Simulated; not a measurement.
# Se6AsK, r2SCAN: a self-consistent calculation at fixed positions

Program: an electronic-structure code (development build), plane waves with its own PAW datasets. The cell is a known structure type with other elements put in, then strained and with its atoms displaced. It was generated, and needn't be a real material.

## Input

Lengths are in Å, energies in eV and positions fractional. Keys for the starting density, mixing and convergence are left out.

```yaml
crystal:
  lattice:
    - [4.674793, 2.652873, 2.773689]
    - [-4.660722, 2.476582, 2.907382]
    - [-0.145637, -5.191611, 2.895236]
  atoms:
    - { symbol: Se, position: [0.297288, 0.271248, 0.92151] }
    - { symbol: Se, position: [0.918637, 0.314216, 0.275363] }
    - { symbol: Se, position: [0.286495, 0.911886, 0.288633] }
    - { symbol: Se, position: [0.72375, 0.741842, 0.078872] }
    - { symbol: Se, position: [0.08896, 0.73344, 0.726177] }
    - { symbol: Se, position: [0.787191, 0.063392, 0.698455] }
    - { symbol: As, position: [0.035879, 0.033373, 0.005045] }
    - { symbol: K, position: [0.517205, 0.500718, 0.49077] }
kpoints:
  mp_grid: { grid: [3, 3, 3], shift: [0.5, 0.0, 0.5] }
magnetization:
  spin_polarized: false
scf:
  occupations: { method: fermi_dirac }
  lower_state_search: "off"
hamiltonian:
  pseudopotentials: { kind: paw }
  xc: r2scan
basis:
  ecutwfc: 500
```

## Result

- Free energy: -39272.4353 eV per cell, -4909.0544 eV per atom (its zero depends on the PAW datasets)
- Energy extrapolated to zero smearing: -39272.3311 eV per cell
- Valence electrons: 120
- k-points at the start of the run: 14
- Spin: not polarised

Electrons near each atom are the smooth valence density's integral over a sphere (radii in Å: Se 1.40, As 1.40, K 1.40). The spheres may overlap, only waves up to 11 Å⁻¹ are summed, and the values aren't ionic charges.

| Atom | Electrons |
|---|---|
| Se 1 | 15.20 |
| Se 2 | 14.80 |
| Se 3 | 14.88 |
| Se 4 | 14.80 |
| Se 5 | 14.80 |
| Se 6 | 15.00 |
| As 7 | 15.00 |
| K 8 | 7.83 |

Long-wave Fourier components of the smooth valence density, as its integral over the cell times exp(-iG·r), in electrons:

| h k l | d, Å | Re | Im |
|---|---|---|---|
| 0 1 0 | 5.846 | 21.0 | 0.40 |
| 1 0 0 | 5.806 | 23.4 | -2.35 |
| 0 0 1 | 5.789 | 18.5 | -1.23 |
| 1 -1 0 | 4.664 | 15.0 | -0.24 |
| 1 0 -1 | 4.595 | 8.61 | -8.83 |
| 0 1 -1 | 4.449 | 11.7 | -6.43 |
| 0 1 1 | 3.844 | 8.96 | 1.27 |
| 1 0 1 | 3.735 | 9.08 | 0.62 |
| 1 1 0 | 3.730 | 10.7 | -5.84 |
| 1 -1 -1 | 3.720 | 33.3 | -9.46 |
| 1 -1 1 | 3.549 | 29.9 | 6.15 |
| 1 1 -1 | 3.514 | 26.2 | -8.40 |
| 0 2 0 | 2.923 | -12.7 | 5.08 |
| 2 0 0 | 2.903 | -14.3 | 6.24 |

This state isn't known to be the ground state.
